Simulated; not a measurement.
# In4Sr2As4, a composed functional: a self-consistent calculation at fixed positions

Program: an electronic-structure code (development build), plane waves with its own PAW datasets. The cell is strained, with displaced atoms. It was generated, and needn't be a real material.

## Input

Lengths are in Å, energies in eV and positions fractional. Keys for the starting density, mixing and convergence are left out.

```yaml
crystal:
  lattice:
    - [2.081056, 3.641214, -0.171436]
    - [-1.927178, 3.552373, 0.038472]
    - [-0.900345, -0.329273, 17.752868]
  atoms:
    - { symbol: In, position: [0.339813, 0.332013, 0.164635] }
    - { symbol: In, position: [0.674222, 0.694633, 0.676882] }
    - { symbol: In, position: [0.351637, 0.284192, 0.323727] }
    - { symbol: In, position: [0.670167, 0.648227, 0.8368] }
    - { symbol: Sr, position: [0.134482, 0.938001, 0.001484] }
    - { symbol: Sr, position: [0.009348, 0.936123, 0.496874] }
    - { symbol: As, position: [0.347113, 0.265544, 0.601639] }
    - { symbol: As, position: [0.679649, 0.622343, 0.113947] }
    - { symbol: As, position: [0.361953, 0.311446, 0.914458] }
    - { symbol: As, position: [0.663323, 0.649411, 0.395117] }
kpoints:
  mp_grid: { grid: [5, 5, 1], shift: [0.5, 0.0, 0.5] }
magnetization:
  spin_polarized: false
scf:
  occupations: { method: fermi_dirac }
  lower_state_search: "off"
hamiltonian:
  pseudopotentials: { kind: paw }
  xc: { exchange: { slater: 0.22, b88: 0.78 }, correlation: lyp }
basis:
  ecutwfc: 420
```

## Result

- Free energy: -48665.2291 eV per cell, -4866.5229 eV per atom (its zero depends on the PAW datasets)
- Energy extrapolated to zero smearing: -48665.2262 eV per cell
- Valence electrons: 132
- k-points at the start of the run: 13
- Spin: not polarised

Electrons near each atom are the smooth valence density's integral over a sphere (radii in Å: In 1.40, Sr 1.40, As 1.40). The spheres may overlap, only waves up to 11 Å⁻¹ are summed, and the values aren't ionic charges.

| Atom | Electrons |
|---|---|
| In 1 | 11.70 |
| In 2 | 11.59 |
| In 3 | 11.57 |
| In 4 | 11.49 |
| Sr 5 | 8.31 |
| Sr 6 | 8.18 |
| As 7 | 14.35 |
| As 8 | 14.43 |
| As 9 | 14.31 |
| As 10 | 14.32 |

Long-wave Fourier components of the smooth valence density, as the integral over the cell of the density times exp(-iG·r), in electrons:

| h k l | d, Å | Re | Im |
|---|---|---|---|
| 0 0 1 | 17.674 | 2.06 | -2.71 |
| 0 0 2 | 8.837 | 8.40 | -1.06 |
| 0 0 3 | 5.891 | 1.68 | 2.00 |
| 0 0 4 | 4.418 | -42.5 | 6.60 |
| 1 1 0 | 3.593 | -30.9 | -4.49 |
| 1 0 -1 | 3.555 | 0.96 | -4.37 |
| 1 0 0 | 3.550 | -33.0 | -1.49 |
| 1 1 -1 | 3.544 | 2.06 | 0.87 |
| 0 0 5 | 3.535 | -3.29 | 9.84 |
| 1 1 1 | 3.498 | 5.89 | -4.29 |
| 0 1 0 | 3.429 | -23.7 | -1.40 |
| 1 0 -2 | 3.424 | 13.0 | -6.20 |
| 0 1 1 | 3.412 | -10.3 | 3.26 |
| 1 0 1 | 3.411 | -5.61 | -3.18 |

This state isn't known to be the ground state.
